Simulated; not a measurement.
# NaWO3, BLYP: a self-consistent calculation at fixed positions

Program: an electronic-structure code (development build), plane waves with its own PAW datasets. The cell matches entry 1010419 of the Crystallography Open Database, at 1.013 times its volume per atom.

## Input

Lengths are in Å, energies in eV and positions fractional. Keys for the starting density, mixing and convergence are left out.

```yaml
crystal:
  lattice:
    - [3.86617106, 0.0, 0.0]
    - [0.0, 3.86617106, 0.0]
    - [0.0, 0.0, 3.86617106]
  atoms:
    - { symbol: Na, position: [0.0, 0.0, 0.0] }
    - { symbol: W, position: [0.5, 0.5, 0.5] }
    - { symbol: O, position: [0.5, 0.5, 0.0] }
    - { symbol: O, position: [0.0, 0.5, 0.5] }
    - { symbol: O, position: [0.5, 0.0, 0.5] }
kpoints:
  mp_grid: { grid: [5, 5, 5], shift: [0.5, 0.5, 0.5] }
magnetization:
  spin_polarized: false
scf:
  occupations: { method: cold, width: 0.043 }
  lower_state_search: "off"
hamiltonian:
  pseudopotentials: { kind: paw }
  xc: blyp
basis:
  ecutwfc: 420
```

## Result

- Free energy: -13610.2457 eV per cell, -2722.0491 eV per atom (its zero depends on the PAW datasets)
- Energy extrapolated to zero smearing: -13610.2451 eV per cell
- Valence electrons: 41
- k-points at the start of the run: 10
- Spin: not polarised

Electrons near each atom are the smooth valence density's integral over a sphere (radii in Å: Na 1.40, W 1.40, O 0.95). The spheres may overlap, only waves up to 11 Å⁻¹ are summed, and the values aren't ionic charges.

| Atom | Electrons |
|---|---|
| Na 1 | 8.24 |
| W 2 | 13.44 |
| O 3 | 5.83 |
| O 4 | 5.83 |
| O 5 | 5.83 |

Long-wave Fourier components of the smooth valence density, as its integral over the cell times exp(-iG·r), in electrons:

| h k l | d, Å | Re | Im |
|---|---|---|---|
| 0 0 1 | 3.866 | -6.86 | 0.00 |
| 0 1 0 | 3.866 | -6.86 | 0.00 |
| 1 0 0 | 3.866 | -6.86 | 0.00 |
| 0 1 1 | 2.734 | 8.57 | 0.00 |
| 0 1 -1 | 2.734 | 8.57 | 0.00 |
| 1 0 1 | 2.734 | 8.57 | 0.00 |
| 1 0 -1 | 2.734 | 8.57 | 0.00 |
| 1 1 0 | 2.734 | 8.57 | 0.00 |
| 1 -1 0 | 2.734 | 8.57 | 0.00 |
| 1 1 1 | 2.232 | 11.4 | 0.00 |
| 1 1 -1 | 2.232 | 11.4 | 0.00 |
| 1 -1 1 | 2.232 | 11.4 | 0.00 |
| 1 -1 -1 | 2.232 | 11.4 | 0.00 |
| 0 0 2 | 1.933 | 17.6 | 0.00 |

This state isn't known to be the ground state.
